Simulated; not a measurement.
# Li3HC2, r2SCAN50: a self-consistent calculation at fixed positions

Program: an electronic-structure code (development build), plane waves with its own PAW datasets. The cell is a known structure type with other elements put in, at an estimated volume. It was generated, and needn't be a real material.

## Input

Lengths are in Å, energies in eV and positions fractional. Keys for the starting density, mixing and convergence are left out.

```yaml
crystal:
  lattice:
    - [1.726608, 2.99057, 0.0]
    - [-1.726608, 2.99057, 0.0]
    - [0.0, 0.0, 5.518651]
  atoms:
    - { symbol: Li, position: [0.3333, 0.3334, 0.647] }
    - { symbol: Li, position: [0.6667, 0.6666, 0.353] }
    - { symbol: Li, position: [0.0, 0.0, 0.5] }
    - { symbol: H, position: [0.0, 0.0, 0.0] }
    - { symbol: C, position: [0.3333, 0.3334, 0.25328] }
    - { symbol: C, position: [0.6667, 0.6666, 0.74672] }
kpoints:
  mp_grid: { grid: [4, 4, 2], shift: [0, 0, 0] }
magnetization:
  spin_polarized: false
scf:
  occupations: { method: fermi_dirac }
hamiltonian:
  pseudopotentials: { kind: paw }
  xc: r2scan50
basis:
  ecutwfc: 500
```

## Result

The hybrid ran on the mesh above. Its free energy and density were then corrected to a 6×6×3 mesh, by adding the change that an r2SCAN run showed between the two meshes.

- Free energy: -1120.7718 eV per cell, -186.7953 eV per atom (its zero depends on the PAW datasets)
- Valence electrons: 18
- k-points at the start of the run: 14
- Spin: not polarised

Electrons near each atom are the smooth valence density's integral over a sphere (radii in Å: Li 1.40, H 0.66, C 1.06). The spheres may overlap, only waves up to 11 Å⁻¹ are summed, and the values aren't ionic charges.

| Atom | Electrons |
|---|---|
| Li 1 | 3.68 |
| Li 2 | 3.68 |
| Li 3 | 3.26 |
| H 4 | 0.33 |
| C 5 | 3.22 |
| C 6 | 3.22 |

Long-wave Fourier components of the smooth valence density, as its integral over the cell times exp(-iG·r), in electrons:

| h k l | d, Å | Re | Im |
|---|---|---|---|
| 0 0 1 | 5.519 | -4.83 | 0.00 |
| 0 1 0 | 2.991 | -1.74 | 0.00 |
| 1 0 0 | 2.991 | -1.71 | 0.00 |
| 1 1 0 | 2.991 | -1.71 | 0.00 |
| 0 0 2 | 2.759 | -2.83 | 0.00 |
| 0 1 1 | 2.629 | -0.93 | 0.00 |
| 0 1 -1 | 2.629 | 0.59 | 0.00 |
| 1 0 1 | 2.629 | -0.95 | 0.00 |
| 1 0 -1 | 2.629 | 0.57 | 0.00 |
| 1 1 1 | 2.629 | 0.57 | 0.00 |
| 1 1 -1 | 2.629 | -0.95 | 0.00 |
| 0 1 2 | 2.028 | 0.85 | 0.00 |
| 0 1 -2 | 2.028 | 5.52 | 0.00 |
| 1 0 2 | 2.028 | 0.88 | 0.00 |

This state isn't known to be the ground state.
